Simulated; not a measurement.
# SiF4, PBE: a self-consistent calculation at fixed positions

Program: an electronic-structure code (development build), plane waves with its own PAW datasets. The cell is strained, with displaced atoms. It was generated, and needn't be a real material.

## Input

Lengths are in Å, energies in eV and positions fractional. Keys for the starting density, mixing and convergence are left out.

```yaml
crystal:
  lattice:
    - [-2.702136, 2.637752, 2.765882]
    - [2.672636, -2.625099, 2.72373]
    - [2.712164, 2.635128, -2.753229]
  atoms:
    - { symbol: Si, position: [0.006995, 0.992458, 0.984209] }
    - { symbol: F, position: [0.347506, 0.350081, 0.359999] }
    - { symbol: F, position: [0.668431, 0.001691, 0.00845] }
    - { symbol: F, position: [0.006226, 0.004374, 0.642897] }
    - { symbol: F, position: [0.996662, 0.63869, 0.980923] }
kpoints:
  mp_grid: { grid: [5, 5, 5], shift: [0.0, 0.0, 0.5] }
magnetization:
  spin_polarized: false
scf:
  occupations: { method: fermi_dirac }
  lower_state_search: "off"
hamiltonian:
  pseudopotentials: { kind: paw }
  xc: pbe
basis:
  ecutwfc: 420
```

## Result

- Free energy: -3873.5452 eV per cell, -774.7090 eV per atom (its zero depends on the PAW datasets)
- Energy extrapolated to zero smearing: -3873.5452 eV per cell
- Valence electrons: 32
- k-points at the start of the run: 63
- Spin: not polarised

Electrons near each atom are the smooth valence density's integral over a sphere (radii in Å: Si 1.40, F 0.96). The spheres may overlap, only waves up to 11 Å⁻¹ are summed, and the values aren't ionic charges.

| Atom | Electrons |
|---|---|
| Si 1 | 7.02 |
| F 2 | 6.74 |
| F 3 | 6.76 |
| F 4 | 6.76 |
| F 5 | 6.77 |

Long-wave Fourier components of the smooth valence density, as its integral over the cell times exp(-iG·r), in electrons:

| h k l | d, Å | Re | Im |
|---|---|---|---|
| 1 0 -1 | 3.865 | 6.26 | 0.23 |
| 0 1 0 | 3.823 | 6.01 | -0.43 |
| 1 0 0 | 3.812 | 7.01 | 0.16 |
| 0 1 -1 | 3.794 | 6.23 | 1.01 |
| 0 0 1 | 3.775 | 5.75 | 0.58 |
| 1 -1 0 | 3.760 | 6.59 | 0.44 |
| 1 1 -1 | 2.745 | -11.1 | 0.40 |
| 1 -1 -1 | 2.692 | -12.4 | 0.56 |
| 1 -1 1 | 2.636 | -10.6 | 0.27 |
| 2 0 -1 | 2.229 | -2.72 | -11.4 |
| 1 1 -2 | 2.224 | -0.66 | 12.6 |
| 1 1 0 | 2.215 | -1.81 | 11.2 |
| 1 0 -2 | 2.206 | -1.90 | 10.2 |
| 0 2 -1 | 2.205 | -1.93 | -11.2 |

This state isn't known to be the ground state.
